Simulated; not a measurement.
# Cu2, r2SCAN: a self-consistent calculation at fixed positions

Program: an electronic-structure code (development build), plane waves with its own PAW datasets. The cell matches entry 9012954 of the Crystallography Open Database, at 1.017 times its volume per atom.

## Input

Lengths are in Å, energies in eV and positions fractional. Keys for the starting density, mixing and convergence are left out.

```yaml
crystal:
  lattice:
    - [1.81387764, 1.81387764, 3.62775528]
    - [-1.81387764, 1.81387764, 0.0]
    - [1.81387764, 1.81387764, 0.0]
  atoms:
    - { symbol: Cu, position: [0.0, 0.0, 0.0] }
    - { symbol: Cu, position: [0.5, 0.5, 0.0] }
kpoints:
  mp_grid: { grid: [5, 7, 8], shift: [0.0, 0.5, 0.0] }
magnetization:
  spin_polarized: true
scf:
  occupations: { method: fermi_dirac }
hamiltonian:
  pseudopotentials: { kind: paw }
  xc: r2scan
basis:
  ecutwfc: 500
```

## Result

- Free energy: -13262.4366 eV per cell, -6631.2183 eV per atom (its zero depends on the PAW datasets)
- Energy extrapolated to zero smearing: -13262.4222 eV per cell
- Valence electrons: 38
- k-points at the start of the run: 84
- Spin: collinear, with every site's spin moment under 0.01 μB

Electrons near each atom are the smooth valence density's integral over a sphere (radii in Å: Cu 1.40). The spheres may overlap, only waves up to 11 Å⁻¹ are summed, and the values aren't ionic charges.

| Atom | Electrons |
|---|---|
| Cu 1 | 18.85 |
| Cu 2 | 18.85 |

Long-wave Fourier components of the smooth valence density, as its integral over the cell times exp(-iG·r), in electrons:

| h k l | d, Å | Re | Im |
|---|---|---|---|
| 0 0 1 | 2.095 | 23.5 | 0.00 |
| 1 1 0 | 2.095 | 23.6 | 0.00 |
| 1 -1 0 | 2.095 | 23.6 | 0.00 |
| 2 0 1 | 2.095 | 23.6 | 0.00 |
| 1 1 1 | 1.814 | 21.0 | 0.00 |
| 1 -1 1 | 1.814 | 21.0 | 0.00 |
| 2 0 0 | 1.814 | 21.0 | 0.00 |
| 3 1 1 | 1.283 | 14.0 | 0.00 |
| 3 -1 1 | 1.283 | 14.0 | 0.00 |
| 0 2 0 | 1.283 | 14.0 | 0.00 |
| 1 1 -1 | 1.283 | 14.0 | 0.00 |
| 1 -1 -1 | 1.283 | 14.0 | 0.00 |
| 2 0 2 | 1.283 | 14.0 | 0.00 |
| 0 2 1 | 1.094 | 10.6 | 0.00 |

This state isn't known to be the ground state.
